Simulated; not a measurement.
# Cr2Au2S4O2, PBE: a self-consistent calculation at fixed positions

Program: an electronic-structure code (development build), plane waves with its own PAW datasets. The cell is a known structure type with other elements put in, at an estimated volume. It was generated, and needn't be a real material.

## Input

Lengths are in Å, energies in eV and positions fractional. Keys for the starting density, mixing and convergence are left out.

```yaml
crystal:
  lattice:
    - [0.0, 0.0, 3.568793]
    - [0.009358, -7.662823, 0.0]
    - [5.550277, 0.0, 1.784396]
  atoms:
    - { symbol: Cr, position: [0.5, 0.5, 0.0] }
    - { symbol: Cr, position: [0.0, 0.0, 0.0] }
    - { symbol: Au, position: [0.26555, 0.79203, 0.4689] }
    - { symbol: Au, position: [0.73445, 0.20797, 0.5311] }
    - { symbol: S, position: [0.5426, 0.8019, 0.9148] }
    - { symbol: S, position: [0.4574, 0.1981, 0.0852] }
    - { symbol: O, position: [0.8348, 0.9404, 0.3304] }
    - { symbol: O, position: [0.1652, 0.0596, 0.6696] }
    - { symbol: S, position: [0.865, 0.5299, 0.27] }
    - { symbol: S, position: [0.135, 0.4701, 0.73] }
kpoints:
  mp_grid: { grid: [5, 3, 3], shift: [0.0, 0.0, 0.5] }
magnetization:
  spin_polarized: false
scf:
  occupations: { method: fermi_dirac }
  lower_state_search: "off"
hamiltonian:
  pseudopotentials: { kind: paw }
  xc: pbe
basis:
  ecutwfc: 420
```

## Result

- Free energy: -37793.0535 eV per cell, -3779.3053 eV per atom (its zero depends on the PAW datasets)
- Energy extrapolated to zero smearing: -37792.8739 eV per cell
- Valence electrons: 102
- k-points at the start of the run: 23
- Spin: not polarised

Electrons near each atom are the smooth valence density's integral over a sphere (radii in Å: Cr 1.40, Au 1.40, S 1.32, O 0.95). The spheres may overlap, only waves up to 11 Å⁻¹ are summed, and the values aren't ionic charges.

| Atom | Electrons |
|---|---|
| Cr 1 | 13.66 |
| Cr 2 | 13.97 |
| Au 3 | 17.64 |
| Au 4 | 17.64 |
| S 5 | 5.35 |
| S 6 | 5.35 |
| O 7 | 5.56 |
| O 8 | 5.56 |
| S 9 | 5.27 |
| S 10 | 5.27 |

Long-wave Fourier components of the smooth valence density, as its integral over the cell times exp(-iG·r), in electrons:

| h k l | d, Å | Re | Im |
|---|---|---|---|
| 0 1 0 | 7.663 | 12.8 | 0.00 |
| 0 0 1 | 5.550 | -6.00 | 0.00 |
| 0 1 1 | 4.498 | -2.65 | 0.00 |
| 0 1 -1 | 4.492 | -15.7 | 0.00 |
| 0 2 0 | 3.831 | 5.44 | 0.00 |
| 1 0 0 | 3.397 | 0.32 | 0.00 |
| 1 0 1 | 3.397 | 0.32 | 0.00 |
| 0 2 1 | 3.155 | 36.2 | 0.00 |
| 0 2 -1 | 3.151 | 28.2 | 0.00 |
| 1 1 1 | 3.106 | -0.81 | 0.00 |
| 1 -1 0 | 3.106 | -0.81 | 0.00 |
| 1 1 0 | 3.106 | 35.6 | 0.00 |
| 1 -1 1 | 3.106 | 35.6 | 0.00 |
| 0 0 2 | 2.775 | 31.2 | 0.00 |

This state isn't known to be the ground state.
